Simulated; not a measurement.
# Co2Si6Nb2, a composed functional: a self-consistent calculation at fixed positions

Program: an electronic-structure code (development build), plane waves with its own PAW datasets. The cell is a known structure type with other elements put in, at an estimated volume. It was generated, and needn't be a real material.

## Input

Lengths are in Å, energies in eV and positions fractional. Keys for the starting density, mixing and convergence are left out.

```yaml
crystal:
  lattice:
    - [3.661187, 0.0, 0.0]
    - [1.830593, -10.568063, 0.0]
    - [0.0, 0.0, -3.588926]
  atoms:
    - { symbol: Co, position: [0.205, 0.59, 0.75] }
    - { symbol: Co, position: [0.795, 0.41, 0.25] }
    - { symbol: Si, position: [0.653, 0.694, 0.75] }
    - { symbol: Si, position: [0.347, 0.306, 0.25] }
    - { symbol: Nb, position: [0.928, 0.144, 0.75] }
    - { symbol: Nb, position: [0.072, 0.856, 0.25] }
    - { symbol: Si, position: [0.326, 0.348, 0.75] }
    - { symbol: Si, position: [0.674, 0.652, 0.25] }
    - { symbol: Si, position: [0.525, 0.95, 0.75] }
    - { symbol: Si, position: [0.475, 0.05, 0.25] }
kpoints:
  mp_grid: { grid: [5, 2, 5], shift: [0.5, 0.0, 0.0] }
magnetization:
  spin_polarized: false
scf:
  occupations: { method: fermi_dirac }
  lower_state_search: "off"
hamiltonian:
  pseudopotentials: { kind: paw }
  xc: { exchange: { pbe: 0.29, rpbe: 0.71 }, correlation: lda }
basis:
  ecutwfc: 420
```

## Result

- Free energy: -23423.4042 eV per cell, -2342.3404 eV per atom (its zero depends on the PAW datasets)
- Energy extrapolated to zero smearing: -23423.2984 eV per cell
- Valence electrons: 84
- k-points at the start of the run: 18
- Spin: not polarised

Electrons near each atom are the smooth valence density's integral over a sphere (radii in Å: Co 1.39, Si 1.40, Nb 1.40). The spheres may overlap, only waves up to 11 Å⁻¹ are summed, and the values aren't ionic charges.

| Atom | Electrons |
|---|---|
| Co 1 | 17.03 |
| Co 2 | 17.03 |
| Si 3 | 4.97 |
| Si 4 | 4.97 |
| Nb 5 | 11.36 |
| Nb 6 | 11.36 |
| Si 7 | 4.60 |
| Si 8 | 4.60 |
| Si 9 | 4.26 |
| Si 10 | 4.26 |

Long-wave Fourier components of the smooth valence density, as its integral over the cell times exp(-iG·r), in electrons:

| h k l | d, Å | Re | Im |
|---|---|---|---|
| 0 1 0 | 10.568 | -12.6 | 0.00 |
| 0 2 0 | 5.284 | 6.64 | 0.00 |
| 1 0 0 | 3.607 | 15.3 | 0.00 |
| 1 1 0 | 3.607 | 15.3 | 0.00 |
| 0 3 0 | 3.523 | -2.85 | 0.00 |
| 0 1 1 | 3.398 | -3.63 | 0.00 |
| 0 1 -1 | 3.398 | 3.63 | 0.00 |
| 1 2 0 | 3.249 | -13.5 | 0.00 |
| 1 -1 0 | 3.249 | -13.5 | 0.00 |
| 0 2 1 | 2.969 | 34.1 | 0.00 |
| 0 2 -1 | 2.969 | -34.1 | 0.00 |
| 1 3 0 | 2.768 | 13.4 | 0.00 |
| 1 -2 0 | 2.768 | 13.4 | 0.00 |
| 0 4 0 | 2.642 | -26.2 | 0.00 |

This state isn't known to be the ground state.
